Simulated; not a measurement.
# Sr2Mn2P6Li6, r2SCAN: a self-consistent calculation at fixed positions

Program: an electronic-structure code (development build), plane waves with its own PAW datasets. The cell is a known structure type with other elements put in, at an estimated volume. It was generated, and needn't be a real material.

## Input

Lengths are in Å, energies in eV and positions fractional. Keys for the starting density, mixing and convergence are left out.

```yaml
crystal:
  lattice:
    - [6.293204, 0.0, 0.0]
    - [-3.146602, 5.450082, 0.0]
    - [-3.146602, 1.816694, 6.833481]
  atoms:
    - { symbol: Sr, position: [0.33731, 0.66269, 0.01193] }
    - { symbol: Sr, position: [0.66269, 0.33731, 0.98807] }
    - { symbol: Mn, position: [0.06643, 0.93357, 0.19929] }
    - { symbol: Mn, position: [0.93357, 0.06643, 0.80071] }
    - { symbol: P, position: [0.20767, 0.09463, 0.73081] }
    - { symbol: P, position: [0.90537, 0.38223, 0.73081] }
    - { symbol: P, position: [0.61777, 0.79233, 0.73081] }
    - { symbol: P, position: [0.79233, 0.90537, 0.26919] }
    - { symbol: P, position: [0.09463, 0.61777, 0.26919] }
    - { symbol: P, position: [0.38223, 0.20767, 0.26919] }
    - { symbol: Li, position: [0.2349, 0.523, 0.6079] }
    - { symbol: Li, position: [0.477, 0.104, 0.6079] }
    - { symbol: Li, position: [0.896, 0.7651, 0.6079] }
    - { symbol: Li, position: [0.7651, 0.477, 0.3921] }
    - { symbol: Li, position: [0.523, 0.896, 0.3921] }
    - { symbol: Li, position: [0.104, 0.2349, 0.3921] }
kpoints:
  mp_grid: { grid: [4, 4, 3], shift: [0.5, 0.5, 0.5] }
magnetization:
  spin_polarized: false
scf:
  occupations: { method: gaussian, width: 0.2167 }
  lower_state_search: "off"
hamiltonian:
  pseudopotentials: { kind: paw }
  xc: r2scan
basis:
  ecutwfc: 500
```

## Result

- Free energy: -20707.0915 eV per cell, -1294.1932 eV per atom (its zero depends on the PAW datasets)
- Energy extrapolated to zero smearing: -20706.9735 eV per cell
- Valence electrons: 98
- k-points at the start of the run: 24
- Spin: not polarised

Electrons near each atom are the smooth valence density's integral over a sphere (radii in Å: Sr 1.40, Mn 1.40, P 1.39, Li 1.40). The spheres may overlap, only waves up to 11 Å⁻¹ are summed, and the values aren't ionic charges.

| Atom | Electrons |
|---|---|
| Sr 1 | 8.22 |
| Sr 2 | 8.22 |
| Mn 3 | 16.01 |
| Mn 4 | 16.01 |
| P 5 | 5.30 |
| P 6 | 5.30 |
| P 7 | 5.30 |
| P 8 | 5.30 |
| P 9 | 5.30 |
| P 10 | 5.30 |
| Li 11 | 3.51 |
| Li 12 | 3.51 |
| Li 13 | 3.51 |
| Li 14 | 3.51 |
| Li 15 | 3.51 |
| Li 16 | 3.51 |

Long-wave Fourier components of the smooth valence density, as its integral over the cell times exp(-iG·r), in electrons:

| h k l | d, Å | Re | Im |
|---|---|---|---|
| 0 0 1 | 6.833 | 9.81 | 0.00 |
| 0 1 0 | 5.267 | 18.5 | 0.00 |
| 1 0 0 | 5.267 | 18.5 | 0.00 |
| 1 -1 -1 | 5.267 | 18.5 | 0.00 |
| 0 1 1 | 4.812 | 11.2 | 0.00 |
| 1 0 -1 | 4.812 | 11.2 | 0.00 |
| 1 -1 0 | 4.812 | 11.2 | 0.00 |
| 0 1 -1 | 3.734 | -9.04 | 0.00 |
| 1 0 1 | 3.734 | -9.04 | 0.00 |
| 1 -1 -2 | 3.734 | -9.05 | 0.00 |
| 0 0 2 | 3.417 | -18.8 | 0.00 |
| 0 1 2 | 3.276 | -14.7 | 0.00 |
| 1 0 -2 | 3.276 | -14.7 | 0.00 |
| 1 -1 1 | 3.276 | -14.7 | 0.00 |

This state isn't known to be the ground state.
